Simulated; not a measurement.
# Eu4Ga4, r2SCAN +U: a self-consistent calculation at fixed positions

Program: an electronic-structure code (development build), plane waves with its own PAW datasets. The cell matches entry 8103654 of the Crystallography Open Database, at 0.998 times its volume per atom.

## Input

Lengths are in Å, energies in eV and positions fractional. Keys for the starting density, mixing and convergence are left out.

```yaml
crystal:
  lattice:
    - [5.87371889, 0.0, 0.0]
    - [0.6016215, 6.25956766, 0.0]
    - [1.25260703, 2.34129353, 5.97805284]
  atoms:
    - { symbol: Eu, position: [0.236, 0.1484, 0.0772] }
    - { symbol: Eu, position: [0.764, 0.8516, 0.9228] }
    - { symbol: Eu, position: [0.6738, 0.3014, 0.3494] }
    - { symbol: Eu, position: [0.3262, 0.6986, 0.6506] }
    - { symbol: Ga, position: [0.1354, 0.244, 0.5683] }
    - { symbol: Ga, position: [0.8646, 0.756, 0.4317] }
    - { symbol: Ga, position: [0.2098, 0.6086, 0.1951] }
    - { symbol: Ga, position: [0.7902, 0.3914, 0.8049] }
kpoints:
  mp_grid: { grid: [3, 3, 3], shift: [0.0, 0.5, 0.0] }
magnetization:
  spin_polarized: true
scf:
  occupations: { method: fermi_dirac }
hamiltonian:
  pseudopotentials: { kind: paw }
  xc: r2scan
  hubbard: { projectors: atomic, sites: [{ species: Eu, l: f, u_eff: 2.88 }] }
basis:
  ecutwfc: 500
```

## Result

- Free energy: -50285.6245 eV per cell, -6285.7031 eV per atom (its zero depends on the PAW datasets)
- Energy extrapolated to zero smearing: -50285.5490 eV per cell
- Valence electrons: 120
- k-points at the start of the run: 14
- Spin: collinear
- Total spin moment of the cell: about 28.8 μB

Electrons near each atom are the smooth valence density's integral over a sphere (radii in Å: Eu 1.40, Ga 1.40). The spheres may overlap, only waves up to 11 Å⁻¹ are summed, and the values aren't ionic charges. The spin moments are the program's own, from other spheres that don't overlap.

| Atom | Electrons | Spin moment, μB |
|---|---|---|
| Eu 1 | 14.85 | 6.95 |
| Eu 2 | 14.85 | 6.95 |
| Eu 3 | 14.85 | 6.95 |
| Eu 4 | 14.85 | 6.95 |
| Ga 5 | 12.01 | -0.01 |
| Ga 6 | 12.01 | -0.01 |
| Ga 7 | 12.04 | -0.03 |
| Ga 8 | 12.04 | -0.03 |

Long-wave Fourier components of the smooth valence density, as its integral over the cell times exp(-iG·r), in electrons:

| h k l | d, Å | Re | Im |
|---|---|---|---|
| 0 0 1 | 5.978 | -4.80 | 0.00 |
| 0 1 0 | 5.829 | -9.38 | 0.00 |
| 1 0 0 | 5.763 | 10.6 | 0.00 |
| 0 1 1 | 5.235 | 4.45 | 0.00 |
| 1 0 1 | 4.550 | -8.88 | 0.00 |
| 1 1 1 | 4.255 | 6.27 | 0.00 |
| 1 1 0 | 4.153 | -0.54 | 0.00 |
| 1 -1 0 | 4.045 | 3.23 | 0.00 |
| 1 0 -1 | 3.838 | 3.89 | 0.00 |
| 1 -1 -1 | 3.582 | 18.7 | 0.00 |
| 0 1 -1 | 3.572 | 15.2 | 0.00 |
| 0 1 2 | 3.170 | 18.8 | 0.00 |
| 1 -1 1 | 3.159 | -5.99 | 0.00 |
| 0 2 1 | 3.103 | 6.82 | 0.00 |

This state isn't known to be the ground state.
